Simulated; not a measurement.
# Ca8F15, PBE: a self-consistent calculation at fixed positions

Program: an electronic-structure code (development build), plane waves with its own PAW datasets. The cell is a crystal's, with a point defect. It was generated, and needn't be a real material.

## Input

Lengths are in Å, energies in eV and positions fractional. Keys for the starting density, mixing and convergence are left out.

```yaml
crystal:
  lattice:
    - [0.0, 5.52365377, 5.52365377]
    - [5.52365377, 0.0, 5.52365377]
    - [5.52365377, 5.52365377, 0.0]
  atoms:
    - { symbol: Ca, position: [0.0, 0.0, 0.0], spin: 0.25 }
    - { symbol: Ca, position: [0.0, 0.0, 0.5], spin: 0.25 }
    - { symbol: Ca, position: [0.0, 0.5, 0.0], spin: 0.25 }
    - { symbol: Ca, position: [0.0, 0.5, 0.5] }
    - { symbol: Ca, position: [0.5, 0.0, 0.0], spin: 0.25 }
    - { symbol: Ca, position: [0.5, 0.0, 0.5] }
    - { symbol: Ca, position: [0.5, 0.5, 0.0] }
    - { symbol: Ca, position: [0.5, 0.5, 0.5] }
    - { symbol: F, position: [0.125, 0.125, 0.125] }
    - { symbol: F, position: [0.125, 0.125, 0.625] }
    - { symbol: F, position: [0.125, 0.625, 0.125] }
    - { symbol: F, position: [0.125, 0.625, 0.625] }
    - { symbol: F, position: [0.625, 0.125, 0.125] }
    - { symbol: F, position: [0.625, 0.125, 0.625] }
    - { symbol: F, position: [0.625, 0.625, 0.125] }
    - { symbol: F, position: [0.625, 0.625, 0.625] }
    - { symbol: F, position: [0.375, 0.375, 0.375] }
    - { symbol: F, position: [0.375, 0.375, 0.875] }
    - { symbol: F, position: [0.375, 0.875, 0.375] }
    - { symbol: F, position: [0.375, 0.875, 0.875] }
    - { symbol: F, position: [0.875, 0.375, 0.375] }
    - { symbol: F, position: [0.875, 0.375, 0.875] }
    - { symbol: F, position: [0.875, 0.875, 0.375] }
kpoints:
  mp_grid: { grid: [3, 3, 3], shift: [0.0, 0.0, 0.0] }
magnetization:
  spin_polarized: true
scf:
  occupations: { method: gaussian, width: 0.037 }
hamiltonian:
  pseudopotentials: { kind: paw }
  xc: pbe
basis:
  ecutwfc: 420
```

## Result

- Free energy: -26706.3207 eV per cell, -1161.1444 eV per atom (its zero depends on the PAW datasets)
- Energy extrapolated to zero smearing: -26706.3207 eV per cell
- Valence electrons: 185
- k-points at the start of the run: 4
- Spin: collinear
- Total spin moment of the cell: about 1.0 μB

Electrons near each atom are the smooth valence density's integral over a sphere (radii in Å: Ca 1.40, F 0.96). The spheres may overlap, only waves up to 11 Å⁻¹ are summed, and the values aren't ionic charges. The spin moments are the program's own, from other spheres that don't overlap.

| Atom | Electrons | Spin moment, μB |
|---|---|---|
| Ca 1 | 8.46 | 0.03 |
| Ca 2 | 8.46 | 0.03 |
| Ca 3 | 8.46 | 0.03 |
| Ca 4 | 8.47 | 0.00 |
| Ca 5 | 8.46 | 0.03 |
| Ca 6 | 8.47 | 0.00 |
| Ca 7 | 8.47 | 0.00 |
| Ca 8 | 8.47 | 0.00 |
| F 9 | 6.73 | 0.01 |
| F 10 | 6.73 | 0.01 |
| F 11 | 6.73 | 0.01 |
| F 12 | 6.73 | 0.01 |
| F 13 | 6.73 | 0.01 |
| F 14 | 6.73 | 0.01 |
| F 15 | 6.73 | 0.01 |
| F 16 | 6.73 | 0.00 |
| F 17 | 6.73 | 0.00 |
| F 18 | 6.73 | 0.00 |
| F 19 | 6.73 | 0.00 |
| F 20 | 6.73 | 0.00 |
| F 21 | 6.73 | 0.00 |
| F 22 | 6.73 | 0.00 |
| F 23 | 6.73 | 0.00 |

Long-wave Fourier components of the smooth valence density, as its integral over the cell times exp(-iG·r), in electrons:

| h k l | d, Å | Re | Im |
|---|---|---|---|
| 0 0 1 | 6.378 | -4.68 | -4.68 |
| 0 1 0 | 6.378 | -4.68 | -4.68 |
| 1 0 0 | 6.378 | -4.68 | -4.68 |
| 1 1 1 | 6.378 | 4.68 | -4.68 |
| 0 1 1 | 5.524 | 0.00 | -6.53 |
| 1 0 1 | 5.524 | 0.00 | -6.53 |
| 1 1 0 | 5.524 | 0.00 | -6.53 |
| 1 2 1 | 3.906 | 6.04 | 0.00 |
| 2 1 1 | 3.906 | 6.04 | 0.00 |
| 0 1 -1 | 3.906 | -6.04 | 0.00 |
| 1 0 -1 | 3.906 | -6.04 | 0.00 |
| 1 1 2 | 3.906 | 6.04 | 0.00 |
| 1 -1 0 | 3.906 | -6.04 | 0.00 |
| 0 1 2 | 3.331 | 4.04 | -4.06 |

This state isn't known to be the ground state.
